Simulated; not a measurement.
# K2CaC2O6, PBE: a self-consistent calculation at fixed positions

Program: an electronic-structure code (development build), plane waves with its own PAW datasets. The cell is strained, with displaced atoms. It was generated, and needn't be a real material.

## Input

Lengths are in Å, energies in eV and positions fractional. Keys for the starting density, mixing and convergence are left out.

```yaml
crystal:
  lattice:
    - [2.719966, 4.718598, -0.001563]
    - [-2.746005, 4.733631, -0.040294]
    - [0.05223, -3.177913, 6.130205]
  atoms:
    - { symbol: K, position: [0.214033, 0.211883, 0.618704] }
    - { symbol: K, position: [0.780211, 0.792059, 0.385567] }
    - { symbol: Ca, position: [0.994192, 0.005767, 0.995202] }
    - { symbol: C, position: [0.600948, 0.600251, 0.774327] }
    - { symbol: C, position: [0.387524, 0.414971, 0.219183] }
    - { symbol: O, position: [0.713166, 0.320327, 0.754201] }
    - { symbol: O, position: [0.719826, 0.706397, 0.756978] }
    - { symbol: O, position: [0.297281, 0.722135, 0.758851] }
    - { symbol: O, position: [0.292684, 0.672194, 0.239183] }
    - { symbol: O, position: [0.689757, 0.270126, 0.256735] }
    - { symbol: O, position: [0.265281, 0.285081, 0.237522] }
kpoints:
  mp_grid: { grid: [4, 4, 3], shift: [0.0, 0.0, 0.5] }
magnetization:
  spin_polarized: false
scf:
  occupations: { method: fermi_dirac, width: 0.076 }
  lower_state_search: "off"
hamiltonian:
  pseudopotentials: { kind: paw }
  xc: pbe
basis:
  ecutwfc: 420
```

## Result

- Free energy: -8804.2837 eV per cell, -800.3894 eV per atom (its zero depends on the PAW datasets)
- Energy extrapolated to zero smearing: -8804.2837 eV per cell
- Valence electrons: 72
- k-points at the start of the run: 26
- Spin: not polarised

Electrons near each atom are the smooth valence density's integral over a sphere (radii in Å: K 1.40, Ca 1.40, C 1.06, O 0.95). The spheres may overlap, only waves up to 11 Å⁻¹ are summed, and the values aren't ionic charges.

| Atom | Electrons |
|---|---|
| K 1 | 7.85 |
| K 2 | 7.85 |
| Ca 3 | 8.48 |
| C 4 | 6.26 |
| C 5 | 6.13 |
| O 6 | 5.94 |
| O 7 | 6.23 |
| O 8 | 5.81 |
| O 9 | 6.09 |
| O 10 | 5.83 |
| O 11 | 6.01 |

Long-wave Fourier components of the smooth valence density, as its integral over the cell times exp(-iG·r), in electrons:

| h k l | d, Å | Re | Im |
|---|---|---|---|
| 0 0 1 | 6.116 | -0.52 | 0.42 |
| 1 1 -1 | 4.586 | -1.07 | -0.54 |
| 1 0 0 | 4.580 | -2.05 | 0.00 |
| 0 1 0 | 4.573 | -3.10 | -0.42 |
| 0 1 -1 | 4.242 | 9.33 | 0.21 |
| 1 1 0 | 4.186 | 8.31 | -0.08 |
| 1 0 -1 | 4.184 | 9.52 | -1.25 |
| 1 1 -2 | 3.306 | -3.32 | -0.96 |
| 1 0 1 | 3.303 | -1.48 | -0.49 |
| 0 1 1 | 3.270 | -2.35 | 0.12 |
| 0 0 2 | 3.058 | -24.5 | 0.36 |
| 0 1 -2 | 2.926 | 27.0 | -0.61 |
| 1 0 -2 | 2.886 | 26.9 | 0.52 |
| 1 1 1 | 2.886 | 25.5 | 0.47 |

This state isn't known to be the ground state.
